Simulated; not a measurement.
# Pb4Cl8, a composed functional: a self-consistent calculation at fixed positions

Program: an electronic-structure code (development build), plane waves with its own PAW datasets. The cell is a crystal's, with a point defect. It was generated, and needn't be a real material.

## Input

Lengths are in Å, energies in eV and positions fractional. Keys for the starting density, mixing and convergence are left out.

```yaml
crystal:
  lattice:
    - [8.939582, -0.273672, -0.089473]
    - [-0.230575, 7.900284, -0.217142]
    - [-0.044836, -0.129149, 4.565381]
  atoms:
    - { symbol: Pb, position: [0.096791, 0.263856, 0.237822] }
    - { symbol: Cl, position: [0.912879, 0.740774, 0.761101] }
    - { symbol: Pb, position: [0.607607, 0.240955, 0.728681] }
    - { symbol: Pb, position: [0.39142, 0.745293, 0.226676] }
    - { symbol: Cl, position: [0.063431, 0.847489, 0.241415] }
    - { symbol: Cl, position: [0.906779, 0.129274, 0.734027] }
    - { symbol: Cl, position: [0.588755, 0.630483, 0.76486] }
    - { symbol: Cl, position: [0.413268, 0.356828, 0.241047] }
    - { symbol: Cl, position: [0.841378, 0.466569, 0.217006] }
    - { symbol: Pb, position: [0.163261, 0.514486, 0.767612] }
    - { symbol: Cl, position: [0.33219, 0.036233, 0.774141] }
    - { symbol: Cl, position: [0.665036, 0.968755, 0.228392] }
kpoints:
  mp_grid: { grid: [2, 3, 4], shift: [0.5, 0.0, 0.0] }
magnetization:
  spin_polarized: false
scf:
  occupations: { method: fermi_dirac, width: 0.087 }
  lower_state_search: "off"
hamiltonian:
  pseudopotentials: { kind: paw }
  xc: { exchange: { pbe: 0.61, slater: 0.39 }, correlation: lyp }
basis:
  ecutwfc: 420
```

## Result

- Free energy: -55424.2009 eV per cell, -4618.6834 eV per atom (its zero depends on the PAW datasets)
- Energy extrapolated to zero smearing: -55424.0949 eV per cell
- Valence electrons: 112
- k-points at the start of the run: 12
- Spin: not polarised

Electrons near each atom are the smooth valence density's integral over a sphere (radii in Å: Pb 1.40, Cl 1.28). The spheres may overlap, only waves up to 11 Å⁻¹ are summed, and the values aren't ionic charges.

| Atom | Electrons |
|---|---|
| Pb 1 | 11.85 |
| Cl 2 | 5.99 |
| Pb 3 | 11.73 |
| Pb 4 | 11.76 |
| Cl 5 | 6.03 |
| Cl 6 | 6.12 |
| Cl 7 | 6.10 |
| Cl 8 | 6.18 |
| Cl 9 | 6.10 |
| Pb 10 | 11.85 |
| Cl 11 | 6.13 |
| Cl 12 | 6.09 |

Long-wave Fourier components of the smooth valence density, as its integral over the cell times exp(-iG·r), in electrons:

| h k l | d, Å | Re | Im |
|---|---|---|---|
| 1 0 0 | 8.926 | 0.14 | -8.15 |
| 0 1 0 | 7.880 | -7.43 | -6.10 |
| 1 -1 0 | 6.093 | -7.27 | 9.82 |
| 1 1 0 | 5.737 | 0.87 | 3.21 |
| 0 0 1 | 4.559 | 5.49 | -0.04 |
| 2 0 0 | 4.463 | 8.37 | -8.07 |
| 1 0 -1 | 4.098 | 9.32 | -0.58 |
| 0 1 -1 | 4.047 | -6.38 | 5.87 |
| 1 0 1 | 4.024 | -8.47 | -4.05 |
| 2 -1 0 | 3.989 | 16.9 | 4.84 |
| 0 2 0 | 3.940 | -13.4 | -0.90 |
| 0 1 1 | 3.853 | 3.24 | -0.38 |
| 2 1 0 | 3.786 | -13.4 | 4.81 |
| 1 -1 1 | 3.702 | 11.4 | -3.22 |

This state isn't known to be the ground state.
